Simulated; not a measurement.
# S2SbRb, a composed functional: a self-consistent calculation at fixed positions

Program: an electronic-structure code (development build), plane waves with its own PAW datasets. The cell is a known structure type with other elements put in, at an estimated volume. It was generated, and needn't be a real material.

## Input

Lengths are in Å, energies in eV and positions fractional. Keys for the starting density, mixing and convergence are left out.

```yaml
crystal:
  lattice:
    - [2.074405, 3.59297, 0.0]
    - [-2.074405, 3.59297, 0.0]
    - [0.0, -2.395314, 7.571906]
  atoms:
    - { symbol: S, position: [0.23382, 0.23382, 0.70146] }
    - { symbol: S, position: [0.76618, 0.76618, 0.29854] }
    - { symbol: Sb, position: [0.5, 0.5, 0.5] }
    - { symbol: Rb, position: [0.0, 0.0, 0.0] }
kpoints:
  mp_grid: { grid: [3, 3, 2], shift: [0, 0, 0] }
magnetization:
  spin_polarized: false
scf:
  occupations: { method: methfessel_paxton, width: 0.0493 }
hamiltonian:
  pseudopotentials: { kind: paw }
  xc:
    exchange: hjs_pbesol
    correlation: pbesol
    exx: { coeff: 0.312, omega: 0.254 }
basis:
  ecutwfc: 420
```

## Result

The hybrid ran on the mesh above. Its free energy and density were then corrected to a 5×5×3 mesh, by adding the change that a PBEsol run showed between the two meshes.

- Free energy: -11462.9821 eV per cell, -2865.7455 eV per atom (its zero depends on the PAW datasets)
- Valence electrons: 36
- k-points at the start of the run: 8
- Spin: not polarised

Electrons near each atom are the smooth valence density's integral over a sphere (radii in Å: S 1.32, Sb 1.40, Rb 1.40). The spheres may overlap, only waves up to 11 Å⁻¹ are summed, and the values aren't ionic charges.

| Atom | Electrons |
|---|---|
| S 1 | 5.23 |
| S 2 | 5.23 |
| Sb 3 | 12.71 |
| Rb 4 | 7.48 |

Long-wave Fourier components of the smooth valence density, as the integral over the cell of the density times exp(-iG·r), in electrons:

| h k l | d, Å | Re | Im |
|---|---|---|---|
| 0 0 1 | 7.572 | -8.96 | 0.00 |
| 0 0 2 | 3.786 | 9.54 | 0.00 |
| 1 0 0 | 3.549 | -4.13 | 0.00 |
| 0 1 0 | 3.549 | -4.13 | 0.00 |
| 1 1 -1 | 3.549 | -4.13 | 0.00 |
| 1 0 -1 | 3.426 | 8.15 | 0.00 |
| 0 1 -1 | 3.426 | 8.15 | 0.00 |
| 1 1 0 | 3.426 | 8.15 | 0.00 |
| 1 0 1 | 3.036 | 18.1 | 0.00 |
| 0 1 1 | 3.036 | 18.1 | 0.00 |
| 1 1 -2 | 3.036 | 18.1 | 0.00 |
| 0 1 -2 | 2.818 | -2.27 | 0.00 |
| 1 0 -2 | 2.818 | -2.27 | 0.00 |
| 1 1 1 | 2.818 | -2.27 | 0.00 |

This state isn't known to be the ground state.
